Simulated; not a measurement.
# AlGa2S4, PBEsol: a self-consistent calculation at fixed positions

Program: an electronic-structure code (development build), plane waves with its own PAW datasets. The cell is a known structure type with other elements put in, then strained and with its atoms displaced. It was generated, and needn't be a real material.

## Input

Lengths are in Å, energies in eV and positions fractional. Keys for the starting density, mixing and convergence are left out.

```yaml
crystal:
  lattice:
    - [0.024451, 5.413656, -0.005677]
    - [5.457645, 0.024451, 0.042012]
    - [2.702017, 2.724328, -5.036542]
  atoms:
    - { symbol: Al, position: [0.967434, 0.975815, 0.016473] }
    - { symbol: Ga, position: [0.529764, 0.525923, 0.990877] }
    - { symbol: Ga, position: [0.773162, 0.26778, 0.493208] }
    - { symbol: S, position: [0.406703, 0.379727, 0.732261] }
    - { symbol: S, position: [0.571611, 0.111121, 0.288246] }
    - { symbol: S, position: [0.878252, 0.855651, 0.716343] }
    - { symbol: S, position: [0.160833, 0.601388, 0.272317] }
kpoints:
  mp_grid: { grid: [4, 4, 4], shift: [0.5, 0.5, 0.5] }
magnetization:
  spin_polarized: false
scf:
  occupations: { method: fermi_dirac }
  lower_state_search: "off"
hamiltonian:
  pseudopotentials: { kind: paw }
  xc: pbesol
basis:
  ecutwfc: 420
```

## Result

- Free energy: -11553.9430 eV per cell, -1650.5633 eV per atom (its zero depends on the PAW datasets)
- Energy extrapolated to zero smearing: -11553.9040 eV per cell
- Valence electrons: 53
- k-points at the start of the run: 32
- Spin: not polarised

Electrons near each atom are the smooth valence density's integral over a sphere (radii in Å: Al 1.40, Ga 1.40, S 1.32). The spheres may overlap, only waves up to 11 Å⁻¹ are summed, and the values aren't ionic charges.

| Atom | Electrons |
|---|---|
| Al 1 | 1.89 |
| Ga 2 | 12.54 |
| Ga 3 | 12.40 |
| S 4 | 5.36 |
| S 5 | 5.30 |
| S 6 | 5.47 |
| S 7 | 5.40 |

Long-wave Fourier components of the smooth valence density, as its integral over the cell times exp(-iG·r), in electrons:

| h k l | d, Å | Re | Im |
|---|---|---|---|
| 0 0 1 | 5.054 | -1.61 | 0.05 |
| 0 1 0 | 4.833 | -11.2 | -8.62 |
| 1 0 1 | 4.777 | -12.5 | -8.59 |
| 0 1 1 | 4.771 | -9.67 | 11.6 |
| 1 0 0 | 4.768 | -9.86 | 11.9 |
| 1 1 1 | 3.861 | 0.74 | -1.34 |
| 1 -1 0 | 3.826 | 1.20 | -0.56 |
| 1 1 0 | 3.082 | 17.4 | 5.45 |
| 1 -1 1 | 3.069 | 20.0 | 10.9 |
| 1 1 2 | 3.054 | 18.6 | -14.0 |
| 1 -1 -1 | 3.033 | 17.5 | -11.5 |
| 0 1 -1 | 2.887 | -6.79 | 10.8 |
| 1 0 2 | 2.864 | -6.43 | 9.21 |
| 1 0 -1 | 2.858 | -8.32 | -6.97 |

This state isn't known to be the ground state.
